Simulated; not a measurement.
# N4Si2O8, r2SCAN: a self-consistent calculation at fixed positions

Program: an electronic-structure code (development build), plane waves with its own PAW datasets. The cell is a known structure type with other elements put in, at an estimated volume. It was generated, and needn't be a real material.

## Input

Lengths are in Å, energies in eV and positions fractional. Keys for the starting density, mixing and convergence are left out.

```yaml
crystal:
  lattice:
    - [0.0, 4.013574, 4.013574]
    - [4.013574, 0.0, 4.013574]
    - [4.013574, 4.013574, 0.0]
  atoms:
    - { symbol: "N", position: [0.625, 0.625, 0.625] }
    - { symbol: "N", position: [0.125, 0.625, 0.625] }
    - { symbol: "N", position: [0.625, 0.625, 0.125] }
    - { symbol: "N", position: [0.625, 0.125, 0.625] }
    - { symbol: Si, position: [0.0, 0.0, 0.0] }
    - { symbol: Si, position: [0.25, 0.25, 0.25] }
    - { symbol: O, position: [0.3658, 0.3658, 0.3658] }
    - { symbol: O, position: [0.3474, 0.8842, 0.8842] }
    - { symbol: O, position: [0.3658, 0.3658, 0.9026] }
    - { symbol: O, position: [0.8842, 0.3474, 0.8842] }
    - { symbol: O, position: [0.9026, 0.3658, 0.3658] }
    - { symbol: O, position: [0.8842, 0.8842, 0.8842] }
    - { symbol: O, position: [0.3658, 0.9026, 0.3658] }
    - { symbol: O, position: [0.8842, 0.8842, 0.3474] }
kpoints:
  mp_grid: { grid: [4, 4, 4], shift: [0.0, 0.0, 0.0] }
magnetization:
  spin_polarized: false
scf:
  occupations: { method: fermi_dirac }
  lower_state_search: "off"
hamiltonian:
  pseudopotentials: { kind: paw }
  xc: r2scan
basis:
  ecutwfc: 500
```

## Result

- Free energy: -7331.6189 eV per cell, -523.6871 eV per atom (its zero depends on the PAW datasets)
- Energy extrapolated to zero smearing: -7331.4273 eV per cell
- Valence electrons: 76
- k-points at the start of the run: 8
- Spin: not polarised

Electrons near each atom are the smooth valence density's integral over a sphere (radii in Å: N 1.02, Si 1.40, O 0.95). The spheres may overlap, only waves up to 11 Å⁻¹ are summed, and the values aren't ionic charges.

| Atom | Electrons |
|---|---|
| N 1 | 4.00 |
| N 2 | 4.00 |
| N 3 | 4.00 |
| N 4 | 4.00 |
| Si 5 | 7.49 |
| Si 6 | 7.49 |
| O 7 | 5.66 |
| O 8 | 5.66 |
| O 9 | 5.66 |
| O 10 | 5.66 |
| O 11 | 5.66 |
| O 12 | 5.66 |
| O 13 | 5.66 |
| O 14 | 5.66 |

Long-wave Fourier components of the smooth valence density, as its integral over the cell times exp(-iG·r), in electrons:

| h k l | d, Å | Re | Im |
|---|---|---|---|
| 0 0 1 | 4.635 | -0.97 | 0.97 |
| 0 1 0 | 4.635 | -0.97 | 0.97 |
| 1 0 0 | 4.635 | -0.97 | 0.97 |
| 1 1 1 | 4.635 | -0.97 | -0.97 |
| 0 1 -1 | 2.838 | 2.09 | 0.00 |
| 1 0 -1 | 2.838 | 2.09 | 0.00 |
| 1 1 2 | 2.838 | 2.09 | 0.00 |
| 1 2 1 | 2.838 | 2.09 | 0.00 |
| 1 -1 0 | 2.838 | 2.09 | 0.00 |
| 2 1 1 | 2.838 | 2.09 | 0.00 |
| 0 1 2 | 2.420 | 4.49 | 4.49 |
| 0 2 1 | 2.420 | 4.49 | 4.49 |
| 1 0 2 | 2.420 | 4.49 | 4.49 |
| 1 1 -1 | 2.420 | 4.49 | -4.49 |

This state isn't known to be the ground state.
